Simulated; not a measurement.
# Ca4As2, a composed functional: a self-consistent calculation at fixed positions

Program: an electronic-structure code (development build), plane waves with its own PAW datasets. The cell is strained, with displaced atoms. It was generated, and needn't be a real material.

## Input

Lengths are in Å, energies in eV and positions fractional. Keys for the starting density, mixing and convergence are left out.

```yaml
crystal:
  lattice:
    - [-0.08616, 4.572505, 0.063198]
    - [4.688298, -0.08616, -0.224082]
    - [2.677604, 2.136978, -8.137566]
  atoms:
    - { symbol: Ca, position: [0.497527, 0.080431, 0.988056] }
    - { symbol: Ca, position: [0.94271, 0.493555, 0.015095] }
    - { symbol: Ca, position: [0.378008, 0.281438, 0.354079] }
    - { symbol: Ca, position: [0.610689, 0.736686, 0.635599] }
    - { symbol: As, position: [0.13895, 0.17528, 0.736672] }
    - { symbol: As, position: [0.809911, 0.908144, 0.253062] }
kpoints:
  mp_grid: { grid: [4, 4, 3], shift: [0.0, 0.0, 0.5] }
magnetization:
  spin_polarized: false
scf:
  occupations: { method: fermi_dirac }
  lower_state_search: "off"
hamiltonian:
  pseudopotentials: { kind: paw }
  xc: { exchange: { slater: 0.48, rpbe: 0.52 }, correlation: pbe }
basis:
  ecutwfc: 420
```

## Result

- Free energy: -16758.9625 eV per cell, -2793.1604 eV per atom (its zero depends on the PAW datasets)
- Energy extrapolated to zero smearing: -16758.9351 eV per cell
- Valence electrons: 70
- k-points at the start of the run: 26
- Spin: not polarised

Electrons near each atom are the smooth valence density's integral over a sphere (radii in Å: Ca 1.40, As 1.40). The spheres may overlap, only waves up to 11 Å⁻¹ are summed, and the values aren't ionic charges.

| Atom | Electrons |
|---|---|
| Ca 1 | 8.53 |
| Ca 2 | 8.54 |
| Ca 3 | 8.40 |
| Ca 4 | 8.37 |
| As 5 | 13.98 |
| As 6 | 14.08 |

Long-wave Fourier components of the smooth valence density, as its integral over the cell times exp(-iG·r), in electrons:

| h k l | d, Å | Re | Im |
|---|---|---|---|
| 0 0 1 | 8.028 | 5.17 | -0.59 |
| 0 1 1 | 4.602 | 6.63 | -6.50 |
| 1 0 0 | 4.423 | 1.12 | 4.07 |
| 0 1 0 | 4.376 | 12.9 | -7.94 |
| 1 0 1 | 4.367 | 19.2 | 5.12 |
| 0 0 2 | 4.014 | -12.7 | -1.99 |
| 0 1 2 | 3.694 | -4.25 | 2.21 |
| 1 0 -1 | 3.518 | -7.95 | 0.61 |
| 1 0 2 | 3.434 | -3.00 | -1.94 |
| 0 1 -1 | 3.366 | -6.75 | -0.14 |
| 1 -1 0 | 3.325 | 17.6 | 4.72 |
| 1 1 1 | 3.210 | 21.2 | -0.70 |
| 1 -1 -1 | 3.168 | -15.1 | -6.77 |
| 1 1 2 | 3.030 | -14.7 | 0.12 |

This state isn't known to be the ground state.
